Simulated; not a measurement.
# Be2K2F8Pb, a composed functional: a self-consistent calculation at fixed positions

Program: an electronic-structure code (development build), plane waves with its own PAW datasets. The cell is strained, with displaced atoms. It was generated, and needn't be a real material.

## Input

Lengths are in Å, energies in eV and positions fractional. Keys for the starting density, mixing and convergence are left out.

```yaml
crystal:
  lattice:
    - [5.356479, -0.000201, -0.040145]
    - [-2.678413, 4.585723, 0.011094]
    - [-2.728586, 1.51565, 6.602713]
  atoms:
    - { symbol: Be, position: [0.40715, 0.594279, 0.222462] }
    - { symbol: Be, position: [0.596676, 0.41444, 0.781653] }
    - { symbol: K, position: [0.213019, 0.798394, 0.622376] }
    - { symbol: K, position: [0.799674, 0.204245, 0.381657] }
    - { symbol: F, position: [0.331752, 0.673875, 0.989211] }
    - { symbol: F, position: [0.672072, 0.323794, 0.015841] }
    - { symbol: Pb, position: [0.000292, 0.999083, 0.000429] }
    - { symbol: F, position: [0.281386, 0.726516, 0.293367] }
    - { symbol: F, position: [0.279268, 0.258998, 0.290711] }
    - { symbol: F, position: [0.74603, 0.727793, 0.295161] }
    - { symbol: F, position: [0.72205, 0.277988, 0.710918] }
    - { symbol: F, position: [0.261254, 0.273146, 0.707744] }
    - { symbol: F, position: [0.721461, 0.735821, 0.707267] }
kpoints:
  mp_grid: { grid: [4, 4, 3], shift: [0.5, 0.0, 0.5] }
magnetization:
  spin_polarized: false
scf:
  occupations: { method: fermi_dirac, width: 0.1359 }
  lower_state_search: "off"
hamiltonian:
  pseudopotentials: { kind: paw }
  xc: { exchange: b88, correlation: none }
basis:
  ecutwfc: 420
```

## Result

- Free energy: -21461.2295 eV per cell, -1650.8638 eV per atom (its zero depends on the PAW datasets)
- Energy extrapolated to zero smearing: -21461.2295 eV per cell
- Valence electrons: 92
- k-points at the start of the run: 24
- Spin: not polarised

Electrons near each atom are the smooth valence density's integral over a sphere (radii in Å: Be 1.31, K 1.40, F 0.96, Pb 1.40). The spheres may overlap, only waves up to 11 Å⁻¹ are summed, and the values aren't ionic charges.

| Atom | Electrons |
|---|---|
| Be 1 | 6.67 |
| Be 2 | 6.98 |
| K 3 | 7.91 |
| K 4 | 7.91 |
| F 5 | 6.78 |
| F 6 | 6.77 |
| Pb 7 | 11.71 |
| F 8 | 6.80 |
| F 9 | 6.80 |
| F 10 | 6.79 |
| F 11 | 6.80 |
| F 12 | 6.80 |
| F 13 | 6.82 |

Long-wave Fourier components of the smooth valence density, as its integral over the cell times exp(-iG·r), in electrons:

| h k l | d, Å | Re | Im |
|---|---|---|---|
| 0 0 1 | 6.585 | 3.92 | -0.05 |
| 1 -1 -1 | 4.515 | -0.01 | -0.07 |
| 1 0 0 | 4.488 | 0.54 | -0.02 |
| 0 1 0 | 4.471 | 1.63 | 0.04 |
| 1 0 -1 | 4.213 | 5.49 | 0.37 |
| 1 -1 0 | 4.171 | 5.56 | -0.11 |
| 0 1 1 | 4.153 | 5.56 | -0.47 |
| 1 -1 -2 | 3.395 | -1.72 | 0.55 |
| 0 1 -1 | 3.367 | -1.94 | 0.06 |
| 1 0 1 | 3.351 | -1.91 | -0.31 |
| 0 0 2 | 3.292 | -10.9 | -0.07 |
| 1 0 -2 | 3.027 | 10.5 | -0.28 |
| 1 -1 1 | 2.988 | 9.61 | -0.17 |
| 0 1 2 | 2.987 | 9.57 | 0.23 |

This state isn't known to be the ground state.
